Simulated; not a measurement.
# CaSe, r2SCAN: a self-consistent calculation at fixed positions

Program: an electronic-structure code (development build), plane waves with its own PAW datasets. The cell is a slab in vacuum. It was generated, and needn't be a real material.

## Input

Lengths are in Å, energies in eV and positions fractional. Keys for the starting density, mixing and convergence are left out.

```yaml
crystal:
  lattice:
    - [4.223986, 0.0, 0.0]
    - [2.114777, -3.655311, 0.0]
    - [0.0, 0.0, 18.65643448]
  atoms:
    - { symbol: Ca, position: [0.222766, 0.308319, 0.54439312] }
    - { symbol: Se, position: [0.625806, 0.5583, 0.45560689] }
kpoints:
  mp_grid: { grid: [5, 5, 1], shift: [0.0, 0.0, 0.0] }
magnetization:
  spin_polarized: false
scf:
  occupations: { method: fermi_dirac }
  lower_state_search: "off"
hamiltonian:
  pseudopotentials: { kind: paw }
  xc: r2scan
efield:
  axis: 3
  dipole_correction: true
  amplitude: -0.005
basis:
  ecutwfc: 500
```

## Result

- Free energy: -7301.3092 eV per cell, -3650.6546 eV per atom (its zero depends on the PAW datasets)
- Energy extrapolated to zero smearing: -7301.2841 eV per cell
- Valence electrons: 26
- k-points at the start of the run: 13
- Spin: not polarised

Electrons near each atom are the smooth valence density's integral over a sphere (radii in Å: Ca 1.40, Se 1.40). The spheres may overlap, only waves up to 11 Å⁻¹ are summed, and the values aren't ionic charges.

| Atom | Electrons |
|---|---|
| Ca 1 | 8.38 |
| Se 2 | 14.89 |

Long-wave Fourier components of the smooth valence density, as its integral over the cell times exp(-iG·r), in electrons:

| h k l | d, Å | Re | Im |
|---|---|---|---|
| 0 0 1 | 18.656 | -24.6 | -1.78 |
| 0 0 2 | 9.328 | 20.9 | 3.44 |
| 0 0 3 | 6.219 | -15.5 | -4.73 |
| 0 0 4 | 4.664 | 9.50 | 5.46 |
| 0 0 5 | 3.731 | -3.61 | -5.59 |
| 1 1 0 | 3.659 | -1.35 | -9.99 |
| 1 0 0 | 3.656 | -7.55 | 2.41 |
| 0 1 0 | 3.655 | -13.8 | -1.59 |
| 1 1 1 | 3.590 | -2.04 | 6.50 |
| 1 1 -1 | 3.590 | 4.59 | 12.5 |
| 1 0 1 | 3.588 | 11.2 | 0.26 |
| 1 0 -1 | 3.588 | 3.17 | -4.87 |
| 0 1 1 | 3.587 | 15.9 | 3.94 |
| 0 1 -1 | 3.587 | 10.3 | -0.91 |

This state isn't known to be the ground state.
